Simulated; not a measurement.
# Os2LuSi2, r2SCAN: a self-consistent calculation at fixed positions

Program: an electronic-structure code (development build), plane waves with its own PAW datasets. The cell is strained, with displaced atoms. It was generated, and needn't be a real material.

## Input

Lengths are in Å, energies in eV and positions fractional. Keys for the starting density, mixing and convergence are left out.

```yaml
crystal:
  lattice:
    - [0.014686, 4.028751, 0.012998]
    - [3.990013, 0.014686, -0.026397]
    - [2.03302, 2.006617, -4.605811]
  atoms:
    - { symbol: Os, position: [0.787353, 0.248002, 0.528945] }
    - { symbol: Os, position: [0.201492, 0.717122, 0.530248] }
    - { symbol: Lu, position: [0.002005, 0.031741, 0.987498] }
    - { symbol: Si, position: [0.400103, 0.359305, 0.25205] }
    - { symbol: Si, position: [0.659046, 0.634535, 0.720624] }
kpoints:
  mp_grid: { grid: [5, 5, 4], shift: [0.5, 0.5, 0.5] }
magnetization:
  spin_polarized: false
scf:
  occupations: { method: cold, width: 0.2299 }
  lower_state_search: "off"
hamiltonian:
  pseudopotentials: { kind: paw }
  xc: r2scan
basis:
  ecutwfc: 500
```

## Result

- Free energy: -38817.8082 eV per cell, -7763.5616 eV per atom (its zero depends on the PAW datasets)
- Energy extrapolated to zero smearing: -38817.8075 eV per cell
- Valence electrons: 65
- k-points at the start of the run: 50
- Spin: not polarised

Electrons near each atom are the smooth valence density's integral over a sphere (radii in Å: Os 1.40, Lu 1.40, Si 1.40). The spheres may overlap, only waves up to 11 Å⁻¹ are summed, and the values aren't ionic charges.

| Atom | Electrons |
|---|---|
| Os 1 | 15.73 |
| Os 2 | 15.76 |
| Lu 3 | 23.03 |
| Si 4 | 4.23 |
| Si 5 | 5.48 |

Long-wave Fourier components of the smooth valence density, as its integral over the cell times exp(-iG·r), in electrons:

| h k l | d, Å | Re | Im |
|---|---|---|---|
| 0 0 1 | 4.599 | -4.29 | 6.29 |
| 1 0 0 | 3.699 | 22.7 | 0.46 |
| 1 0 1 | 3.681 | 11.0 | 2.38 |
| 0 1 1 | 3.678 | 18.6 | -2.76 |
| 0 1 0 | 3.643 | 14.3 | -4.05 |
| 1 1 1 | 2.845 | 2.18 | -1.73 |
| 1 -1 0 | 2.824 | 1.16 | 3.94 |
| 1 0 -1 | 2.447 | 12.0 | -2.47 |
| 0 1 2 | 2.447 | 14.6 | -0.13 |
| 1 0 2 | 2.432 | 19.1 | 0.87 |
| 1 1 2 | 2.425 | 27.7 | -3.78 |
| 1 -1 -1 | 2.422 | 28.4 | 3.20 |
| 0 1 -1 | 2.416 | 16.4 | -3.69 |
| 1 1 0 | 2.414 | 27.3 | -1.21 |

This state isn't known to be the ground state.
